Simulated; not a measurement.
# Ag8Y4In4, r2SCAN: a self-consistent calculation at fixed positions

Program: an electronic-structure code (development build), plane waves with its own PAW datasets. The cell is a slab in vacuum. It was generated, and needn't be a real material.

## Input

Lengths are in Å, energies in eV and positions fractional. Keys for the starting density, mixing and convergence are left out.

```yaml
crystal:
  lattice:
    - [6.925325, 0.0, 0.0]
    - [0.073705, -4.872075, 0.0]
    - [0.0, 0.0, 24.97721531]
  atoms:
    - { symbol: Ag, position: [0.511962, 0.724718, 0.34036972] }
    - { symbol: Ag, position: [0.011468, 0.265275, 0.43438244] }
    - { symbol: Ag, position: [0.521457, 0.75469, 0.54303034] }
    - { symbol: Ag, position: [0.108247, 0.290614, 0.64074707] }
    - { symbol: Ag, position: [0.993736, 0.691244, 0.36325192] }
    - { symbol: Ag, position: [0.518189, 0.289734, 0.4414431] }
    - { symbol: Ag, position: [0.096317, 0.728394, 0.54005766] }
    - { symbol: Ag, position: [0.56004, 0.283223, 0.65968985] }
    - { symbol: "Y", position: [0.794845, 0.273154, 0.34031016] }
    - { symbol: "Y", position: [0.247648, 0.726954, 0.44118329] }
    - { symbol: "Y", position: [0.801775, 0.351498, 0.53737205] }
    - { symbol: "Y", position: [0.261818, 0.763001, 0.63365555] }
    - { symbol: In, position: [0.257858, 0.218105, 0.34962294] }
    - { symbol: In, position: [0.732283, 0.852379, 0.45920886] }
    - { symbol: In, position: [0.269688, 0.166323, 0.56162863] }
    - { symbol: In, position: [0.821469, 0.829985, 0.63460218] }
kpoints:
  mp_grid: { grid: [3, 4, 1], shift: [0.0, 0.0, 0.0] }
magnetization:
  spin_polarized: false
scf:
  occupations: { method: gaussian, width: 0.0394 }
  lower_state_search: "off"
hamiltonian:
  pseudopotentials: { kind: paw }
  xc: r2scan
efield:
  axis: 3
  dipole_correction: true
  amplitude: 0.285
basis:
  ecutwfc: 500
```

## Result

- Free energy: -98713.4887 eV per cell, -6169.5930 eV per atom (its zero depends on the PAW datasets)
- Energy extrapolated to zero smearing: -98713.4822 eV per cell
- Valence electrons: 248
- k-points at the start of the run: 7
- Spin: not polarised

Electrons near each atom are the smooth valence density's integral over a sphere (radii in Å: Ag 1.40, Y 1.40, In 1.40). The spheres may overlap, only waves up to 11 Å⁻¹ are summed, and the values aren't ionic charges.

| Atom | Electrons |
|---|---|
| Ag 1 | 18.02 |
| Ag 2 | 18.29 |
| Ag 3 | 18.29 |
| Ag 4 | 18.36 |
| Ag 5 | 18.28 |
| Ag 6 | 18.18 |
| Ag 7 | 18.42 |
| Ag 8 | 17.94 |
| Y 9 | 8.87 |
| Y 10 | 8.98 |
| Y 11 | 8.87 |
| Y 12 | 9.12 |
| In 13 | 11.49 |
| In 14 | 11.60 |
| In 15 | 11.84 |
| In 16 | 11.43 |

Long-wave Fourier components of the smooth valence density, as the integral over the cell of the density times exp(-iG·r), in electrons:

| h k l | d, Å | Re | Im |
|---|---|---|---|
| 0 0 1 | 24.977 | -190 | -6.07 |
| 0 0 2 | 12.489 | 62.3 | 6.04 |
| 0 0 3 | 8.326 | 40.8 | -1.01 |
| 1 0 0 | 6.925 | 1.20 | -11.4 |
| 1 0 1 | 6.673 | 2.30 | 8.35 |
| 1 0 -1 | 6.673 | -8.75 | 11.2 |
| 0 0 4 | 6.244 | -59.0 | -2.77 |
| 1 0 2 | 6.056 | -5.08 | -2.10 |
| 1 0 -2 | 6.056 | 14.5 | -7.21 |
| 1 0 3 | 5.324 | 13.5 | -6.18 |
| 1 0 -3 | 5.324 | -10.6 | -0.44 |
| 0 0 5 | 4.995 | 11.3 | 1.96 |
| 0 1 0 | 4.872 | -11.0 | 0.01 |
| 0 1 1 | 4.782 | 19.4 | 1.64 |

This state isn't known to be the ground state.
